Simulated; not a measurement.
# LiPdF6, r2SCAN: a self-consistent calculation at fixed positions

Program: an electronic-structure code (development build), plane waves with its own PAW datasets. The cell is a known structure type with other elements put in, then strained and with its atoms displaced. It was generated, and needn't be a real material.

## Input

Lengths are in Å, energies in eV and positions fractional. Keys for the starting density, mixing and convergence are left out.

```yaml
crystal:
  lattice:
    - [2.408212, 4.400337, -0.002375]
    - [-2.506041, 4.456818, -0.020449]
    - [0.048881, -2.964248, 4.518808]
  atoms:
    - { symbol: Li, position: [0.485724, 0.515743, 0.510229] }
    - { symbol: Pd, position: [0.975722, 0.01351, 0.986802] }
    - { symbol: F, position: [0.234351, 0.880399, 0.763447] }
    - { symbol: F, position: [0.644684, 0.221926, 0.783751] }
    - { symbol: F, position: [0.867107, 0.640116, 0.75758] }
    - { symbol: F, position: [0.747847, 0.12424, 0.254755] }
    - { symbol: F, position: [0.363723, 0.788553, 0.254017] }
    - { symbol: F, position: [0.103059, 0.357163, 0.224235] }
kpoints:
  mp_grid: { grid: [5, 5, 4], shift: [0.0, 0.0, 0.0] }
magnetization:
  spin_polarized: false
scf:
  occupations: { method: fermi_dirac, width: 0.0154 }
  lower_state_search: "off"
hamiltonian:
  pseudopotentials: { kind: paw }
  xc: r2scan
basis:
  ecutwfc: 500
```

## Result

- Free energy: -12044.3617 eV per cell, -1505.5452 eV per atom (its zero depends on the PAW datasets)
- Energy extrapolated to zero smearing: -12044.3575 eV per cell
- Valence electrons: 63
- k-points at the start of the run: 51
- Spin: not polarised

Electrons near each atom are the smooth valence density's integral over a sphere (radii in Å: Li 1.40, Pd 1.40, F 0.96). The spheres may overlap, only waves up to 11 Å⁻¹ are summed, and the values aren't ionic charges.

| Atom | Electrons |
|---|---|
| Li 1 | 3.36 |
| Pd 2 | 19.12 |
| F 3 | 6.73 |
| F 4 | 6.92 |
| F 5 | 6.69 |
| F 6 | 6.66 |
| F 7 | 6.67 |
| F 8 | 6.72 |

Long-wave Fourier components of the smooth valence density, as its integral over the cell times exp(-iG·r), in electrons:

| h k l | d, Å | Re | Im |
|---|---|---|---|
| 0 0 1 | 4.511 | 14.7 | 1.11 |
| 1 1 -1 | 4.215 | 14.1 | -0.41 |
| 0 1 0 | 4.120 | 15.1 | -1.13 |
| 1 0 0 | 4.064 | 13.0 | 2.91 |
| 1 1 0 | 3.696 | 19.0 | -0.50 |
| 0 1 -1 | 3.667 | 20.1 | -3.18 |
| 1 0 -1 | 3.596 | 19.9 | 0.87 |
| 1 1 -2 | 2.695 | 9.73 | -2.99 |
| 0 1 1 | 2.656 | 6.46 | -1.89 |
| 1 0 1 | 2.653 | 7.46 | 2.74 |
| 1 2 -1 | 2.556 | 0.29 | -1.56 |
| 2 1 -1 | 2.506 | -3.42 | -0.50 |
| 1 -1 0 | 2.457 | -3.43 | 2.07 |
| 0 1 -2 | 2.305 | 4.32 | -4.33 |

This state isn't known to be the ground state.
